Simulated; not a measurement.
# Yb2Si4Cr4C2, PBE +U: a self-consistent calculation at fixed positions

Program: an electronic-structure code (development build), plane waves with its own PAW datasets. The cell is a known structure type with other elements put in, at an estimated volume. It was generated, and needn't be a real material.

## Input

Lengths are in Å, energies in eV and positions fractional. Keys for the starting density, mixing and convergence are left out.

```yaml
crystal:
  lattice:
    - [3.90648289, 0.0, 5.14538603]
    - [0.0, 3.90648289, 0.0]
    - [3.90648289, 0.0, -5.14538603]
  atoms:
    - { symbol: Yb, position: [0.0, 0.0, 0.0] }
    - { symbol: Yb, position: [0.5, 0.0, 0.5] }
    - { symbol: Si, position: [0.362, 0.5, 0.138] }
    - { symbol: Si, position: [0.862, 0.5, 0.638] }
    - { symbol: Si, position: [0.138, 0.5, 0.362] }
    - { symbol: Si, position: [0.638, 0.5, 0.862] }
    - { symbol: Cr, position: [0.25, 0.5, 0.75] }
    - { symbol: Cr, position: [0.75, 0.5, 0.25] }
    - { symbol: Cr, position: [0.0, 0.0, 0.5] }
    - { symbol: Cr, position: [0.5, 0.0, 0.0] }
    - { symbol: C, position: [0.25, 0.0, 0.75] }
    - { symbol: C, position: [0.75, 0.0, 0.25] }
kpoints:
  mp_grid: { grid: [3, 5, 3], shift: [0.0, 0.5, 0.0] }
magnetization:
  spin_polarized: true
scf:
  occupations: { method: fermi_dirac }
hamiltonian:
  pseudopotentials: { kind: paw }
  xc: pbe
  hubbard:
    projectors: all-electron-ortho-atomic
    sites:
      - { species: Cr, l: d, u_eff: 1.69 }
      - { species: Yb, l: f, u_eff: 7.38 }
basis:
  ecutwfc: 420
```

## Result

- Free energy: -44141.4105 eV per cell, -3678.4509 eV per atom (its zero depends on the PAW datasets)
- Energy extrapolated to zero smearing: -44141.3264 eV per cell
- Valence electrons: 128
- k-points at the start of the run: 12
- Spin: collinear
- Total spin moment of the cell: about 5.4 μB

Electrons near each atom are the smooth valence density's integral over a sphere (radii in Å: Yb 1.40, Si 1.40, Cr 1.40, C 1.06). The spheres may overlap, only waves up to 11 Å⁻¹ are summed, and the values aren't ionic charges. The spin moments are the program's own, from other spheres that don't overlap.

| Atom | Electrons | Spin moment, μB |
|---|---|---|
| Yb 1 | 22.32 | -0.02 |
| Yb 2 | 22.32 | -0.02 |
| Si 3 | 3.84 | -0.07 |
| Si 4 | 3.84 | -0.07 |
| Si 5 | 3.84 | -0.07 |
| Si 6 | 3.84 | -0.07 |
| Cr 7 | 14.30 | 1.28 |
| Cr 8 | 14.30 | 1.28 |
| Cr 9 | 14.30 | 1.29 |
| Cr 10 | 14.30 | 1.29 |
| C 11 | 4.00 | -0.22 |
| C 12 | 4.00 | -0.22 |

Long-wave Fourier components of the smooth valence density, as its integral over the cell times exp(-iG·r), in electrons:

| h k l | d, Å | Re | Im |
|---|---|---|---|
| 1 0 -1 | 5.145 | -11.8 | 0.00 |
| 0 1 0 | 3.906 | 35.9 | 0.00 |
| 1 0 1 | 3.906 | 35.9 | 0.00 |
| 0 0 2 | 3.111 | 28.2 | 0.00 |
| 1 1 -1 | 3.111 | 28.2 | 0.00 |
| 1 -1 -1 | 3.111 | 28.2 | 0.00 |
| 2 0 0 | 3.111 | 28.2 | 0.00 |
| 1 1 1 | 2.762 | 3.49 | 0.00 |
| 1 -1 1 | 2.762 | 3.49 | 0.00 |
| 2 0 -2 | 2.573 | 64.8 | 0.00 |
| 0 1 2 | 2.434 | 57.4 | 0.00 |
| 0 1 -2 | 2.434 | 57.4 | 0.00 |
| 2 1 0 | 2.434 | 57.4 | 0.00 |
| 2 -1 0 | 2.434 | 57.4 | 0.00 |

This state isn't known to be the ground state.
